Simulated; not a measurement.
# K2PdO3, r2SCAN: a self-consistent calculation at fixed positions

Program: an electronic-structure code (development build), plane waves with its own PAW datasets. The cell is disordered. It was generated, and needn't be a real material.

## Input

Lengths are in Å, energies in eV and positions fractional. Keys for the starting density, mixing and convergence are left out.

```yaml
crystal:
  lattice:
    - [4.946501, 0.577545, -0.599274]
    - [0.244759, 4.503774, -0.026275]
    - [-0.509426, -0.036768, 5.280858]
  atoms:
    - { symbol: K, position: [0.089247, 0.911461, 0.287167] }
    - { symbol: K, position: [0.461091, 0.160641, 0.857618] }
    - { symbol: Pd, position: [0.862084, 0.440864, 0.601196] }
    - { symbol: O, position: [0.477677, 0.436896, 0.299065] }
    - { symbol: O, position: [0.834146, 0.499199, 0.034487] }
    - { symbol: O, position: [0.628617, 0.894859, 0.460051] }
kpoints:
  mp_grid: { grid: [4, 4, 4], shift: [0.0, 0.5, 0.5] }
magnetization:
  spin_polarized: false
scf:
  occupations: { method: gaussian, width: 0.0278 }
  lower_state_search: "off"
hamiltonian:
  pseudopotentials: { kind: paw }
  xc: r2scan
basis:
  ecutwfc: 500
```

## Result

- Free energy: -11768.7325 eV per cell, -1961.4554 eV per atom (its zero depends on the PAW datasets)
- Energy extrapolated to zero smearing: -11768.7315 eV per cell
- Valence electrons: 54
- k-points at the start of the run: 32
- Spin: not polarised

Electrons near each atom are the smooth valence density's integral over a sphere (radii in Å: K 1.40, Pd 1.40, O 0.95). The spheres may overlap, only waves up to 11 Å⁻¹ are summed, and the values aren't ionic charges.

| Atom | Electrons |
|---|---|
| K 1 | 7.90 |
| K 2 | 7.88 |
| Pd 3 | 16.90 |
| O 4 | 5.32 |
| O 5 | 5.36 |
| O 6 | 5.36 |

Long-wave Fourier components of the smooth valence density, as its integral over the cell times exp(-iG·r), in electrons:

| h k l | d, Å | Re | Im |
|---|---|---|---|
| 0 0 1 | 5.181 | -11.1 | -0.28 |
| 1 0 0 | 4.829 | 2.39 | 14.1 |
| 0 1 0 | 4.445 | -10.4 | -6.14 |
| 1 0 -1 | 3.984 | 2.53 | -8.11 |
| 1 1 0 | 3.587 | -5.86 | -9.30 |
| 0 1 1 | 3.406 | 11.4 | -7.34 |
| 0 1 -1 | 3.342 | -5.12 | 2.74 |
| 1 0 1 | 3.206 | -10.2 | -5.85 |
| 1 1 -1 | 3.170 | -4.94 | 18.8 |
| 1 -1 0 | 3.025 | -8.06 | -15.4 |
| 1 -1 -1 | 2.798 | 1.72 | 7.24 |
| 1 1 1 | 2.768 | 5.54 | -5.82 |
| 0 0 2 | 2.591 | 2.06 | -1.20 |
| 1 0 -2 | 2.519 | -7.48 | 23.1 |

This state isn't known to be the ground state.
